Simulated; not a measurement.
# Th4S8, a composed functional: a self-consistent calculation at fixed positions

Program: an electronic-structure code (development build), plane waves with its own PAW datasets. The cell is a known structure type with other elements put in, then strained and with its atoms displaced. It was generated, and needn't be a real material.

## Input

Lengths are in Å, energies in eV and positions fractional. Keys for the starting density, mixing and convergence are left out.

```yaml
crystal:
  lattice:
    - [8.583795, -0.05554, -0.025812]
    - [-0.04663, 7.22853, 0.0227]
    - [-0.012587, 0.013184, 4.234845]
  atoms:
    - { symbol: Th, position: [0.126348, 0.248717, 0.262337] }
    - { symbol: Th, position: [0.883726, 0.743883, 0.761751] }
    - { symbol: Th, position: [0.623698, 0.254245, 0.745567] }
    - { symbol: Th, position: [0.367016, 0.759339, 0.268218] }
    - { symbol: S, position: [0.075562, 0.887436, 0.241883] }
    - { symbol: S, position: [0.937942, 0.109842, 0.736055] }
    - { symbol: S, position: [0.570844, 0.608891, 0.733361] }
    - { symbol: S, position: [0.430961, 0.384301, 0.238623] }
    - { symbol: S, position: [0.829299, 0.459192, 0.22136] }
    - { symbol: S, position: [0.186331, 0.515368, 0.762451] }
    - { symbol: S, position: [0.310995, 0.021818, 0.744171] }
    - { symbol: S, position: [0.679009, 0.977443, 0.255789] }
kpoints:
  mp_grid: { grid: [2, 3, 4], shift: [0.5, 0.5, 0.5] }
magnetization:
  spin_polarized: false
scf:
  occupations: { method: gaussian, width: 0.0228 }
  lower_state_search: "off"
hamiltonian:
  pseudopotentials: { kind: paw }
  xc:
    exchange: { pbe: { weight: 1.0, kappa: 0.691, mu: 0.2038 } }
    correlation: { pbe: { weight: 1.0, beta: 0.0343 } }
basis:
  ecutwfc: 420
```

## Result

- Free energy: -60158.4706 eV per cell, -5013.2059 eV per atom (its zero depends on the PAW datasets)
- Energy extrapolated to zero smearing: -60158.4706 eV per cell
- Valence electrons: 96
- k-points at the start of the run: 12
- Spin: not polarised

Electrons near each atom are the smooth valence density's integral over a sphere (radii in Å: Th 1.40, S 1.32). The spheres may overlap, only waves up to 11 Å⁻¹ are summed, and the values aren't ionic charges.

| Atom | Electrons |
|---|---|
| Th 1 | 8.58 |
| Th 2 | 8.51 |
| Th 3 | 8.54 |
| Th 4 | 8.53 |
| S 5 | 5.63 |
| S 6 | 5.56 |
| S 7 | 5.55 |
| S 8 | 5.55 |
| S 9 | 5.39 |
| S 10 | 5.39 |
| S 11 | 5.41 |
| S 12 | 5.35 |

Long-wave Fourier components of the smooth valence density, as its integral over the cell times exp(-iG·r), in electrons:

| h k l | d, Å | Re | Im |
|---|---|---|---|
| 1 0 0 | 8.583 | 0.98 | -1.61 |
| 0 1 0 | 7.228 | 0.16 | -0.96 |
| 1 -1 0 | 5.564 | 4.35 | -1.26 |
| 1 1 0 | 5.494 | 5.75 | -0.58 |
| 2 0 0 | 4.292 | 0.12 | -0.50 |
| 0 0 1 | 4.235 | -0.48 | 0.04 |
| 1 0 -1 | 3.807 | 9.93 | 0.78 |
| 1 0 1 | 3.789 | -7.67 | 0.86 |
| 2 -1 0 | 3.711 | 12.4 | -0.50 |
| 2 1 0 | 3.669 | -13.0 | -0.64 |
| 0 1 1 | 3.664 | -1.53 | -0.78 |
| 0 1 -1 | 3.644 | -0.93 | 1.03 |
| 0 2 0 | 3.614 | -5.54 | 1.57 |
| 1 -1 -1 | 3.384 | -7.09 | -2.75 |

This state isn't known to be the ground state.
